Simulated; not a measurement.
# Pd, a composed functional: a self-consistent calculation at fixed positions

Program: an electronic-structure code (development build), plane waves with its own PAW datasets. The cell is a known structure type with other elements put in, then strained and with its atoms displaced. It was generated, and needn't be a real material.

## Input

Lengths are in Å, energies in eV and positions fractional. Keys for the starting density, mixing and convergence are left out.

```yaml
crystal:
  lattice:
    - [-0.016862, 1.904163, 1.963263]
    - [1.859775, 0.026634, 1.919767]
    - [1.865936, 1.866828, 0.020473]
  atoms:
    - { symbol: Pd, position: [0.009829, 0.983784, 0.001379] }
kpoints:
  mp_grid: { grid: [8, 8, 8], shift: [0.5, 0.5, 0.5] }
magnetization:
  spin_polarized: false
scf:
  occupations: { method: methfessel_paxton, width: 0.031 }
  lower_state_search: "off"
hamiltonian:
  pseudopotentials: { kind: paw }
  xc: { exchange: { pbe: 0.23, b88: 0.77 }, correlation: pbe }
basis:
  ecutwfc: 420
```

## Result

- Free energy: -6986.3143 eV per cell, -6986.3143 eV per atom (its zero depends on the PAW datasets)
- Energy extrapolated to zero smearing: -6986.3143 eV per cell
- Valence electrons: 18
- k-points at the start of the run: 256
- Spin: not polarised

Electrons near each atom are the smooth valence density's integral over a sphere (radii in Å: Pd 1.40). The spheres may overlap, only waves up to 11 Å⁻¹ are summed, and the values aren't ionic charges.

| Atom | Electrons |
|---|---|
| Pd 1 | 17.57 |

Long-wave Fourier components of the smooth valence density, as its integral over the cell times exp(-iG·r), in electrons:

| h k l | d, Å | Re | Im |
|---|---|---|---|
| 1 0 0 | 2.221 | 8.52 | -0.53 |
| 1 1 1 | 2.194 | 8.40 | 0.26 |
| 0 0 1 | 2.163 | 8.26 | -0.07 |
| 0 1 0 | 2.155 | 8.18 | 0.84 |
| 1 1 0 | 1.930 | 6.99 | 0.28 |
| 1 0 1 | 1.871 | 6.64 | -0.47 |
| 0 1 1 | 1.871 | 6.62 | 0.62 |
| 2 1 1 | 1.367 | 3.26 | -0.10 |
| 1 0 -1 | 1.352 | 3.16 | -0.17 |
| 1 2 1 | 1.336 | 3.01 | 0.40 |
| 1 -1 0 | 1.327 | 2.94 | -0.48 |
| 0 1 -1 | 1.322 | 2.93 | 0.33 |
| 1 1 2 | 1.320 | 2.91 | 0.07 |
| 2 1 0 | 1.173 | 1.86 | -0.04 |

This state isn't known to be the ground state.
